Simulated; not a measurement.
# Cu2GeLu, PBE: a self-consistent calculation at fixed positions

Program: an electronic-structure code (development build), plane waves with its own PAW datasets. The cell is disordered. It was generated, and needn't be a real material.

## Input

Lengths are in Å, energies in eV and positions fractional. Keys for the starting density, mixing and convergence are left out.

```yaml
crystal:
  lattice:
    - [4.29649, -0.187125, -0.226717]
    - [-0.428374, 3.152966, 0.368323]
    - [-0.47044, 0.218229, 4.923236]
  atoms:
    - { symbol: Cu, position: [0.941611, 0.405452, 0.273449] }
    - { symbol: Cu, position: [0.097581, 0.921072, 0.896395] }
    - { symbol: Ge, position: [0.570819, 0.403252, 0.888978] }
    - { symbol: Lu, position: [0.423647, 0.967457, 0.462913] }
kpoints:
  mp_grid: { grid: [4, 6, 4], shift: [0.0, 0.5, 0.0] }
magnetization:
  spin_polarized: false
scf:
  occupations: { method: fermi_dirac }
  lower_state_search: "off"
hamiltonian:
  pseudopotentials: { kind: paw }
  xc: pbe
basis:
  ecutwfc: 420
```

## Result

- Free energy: -32276.9312 eV per cell, -8069.2328 eV per atom (its zero depends on the PAW datasets)
- Energy extrapolated to zero smearing: -32276.8946 eV per cell
- Valence electrons: 77
- k-points at the start of the run: 48
- Spin: not polarised

Electrons near each atom are the smooth valence density's integral over a sphere (radii in Å: Cu 1.40, Ge 1.40, Lu 1.40). The spheres may overlap, only waves up to 11 Å⁻¹ are summed, and the values aren't ionic charges.

| Atom | Electrons |
|---|---|
| Cu 1 | 18.82 |
| Cu 2 | 18.67 |
| Ge 3 | 13.29 |
| Lu 4 | 23.21 |

Long-wave Fourier components of the smooth valence density, as its integral over the cell times exp(-iG·r), in electrons:

| h k l | d, Å | Re | Im |
|---|---|---|---|
| 0 0 1 | 4.842 | -0.48 | -3.73 |
| 1 0 0 | 4.203 | 0.59 | -8.00 |
| 1 0 -1 | 3.385 | 10.6 | 12.7 |
| 0 1 0 | 3.115 | 9.80 | -3.36 |
| 1 0 1 | 2.998 | 21.3 | -4.88 |
| 0 1 1 | 2.815 | -17.7 | 9.61 |
| 1 -1 0 | 2.721 | -18.4 | -21.7 |
| 1 -1 -1 | 2.615 | 10.5 | -35.0 |
| 0 1 -1 | 2.460 | -1.68 | -10.4 |
| 0 0 2 | 2.421 | 5.75 | 31.1 |
| 1 1 0 | 2.330 | 2.20 | -19.6 |
| 1 0 -2 | 2.218 | -25.5 | -11.7 |
| 1 -1 1 | 2.186 | 34.5 | 9.86 |
| 1 1 1 | 2.135 | 14.8 | 30.6 |

This state isn't known to be the ground state.
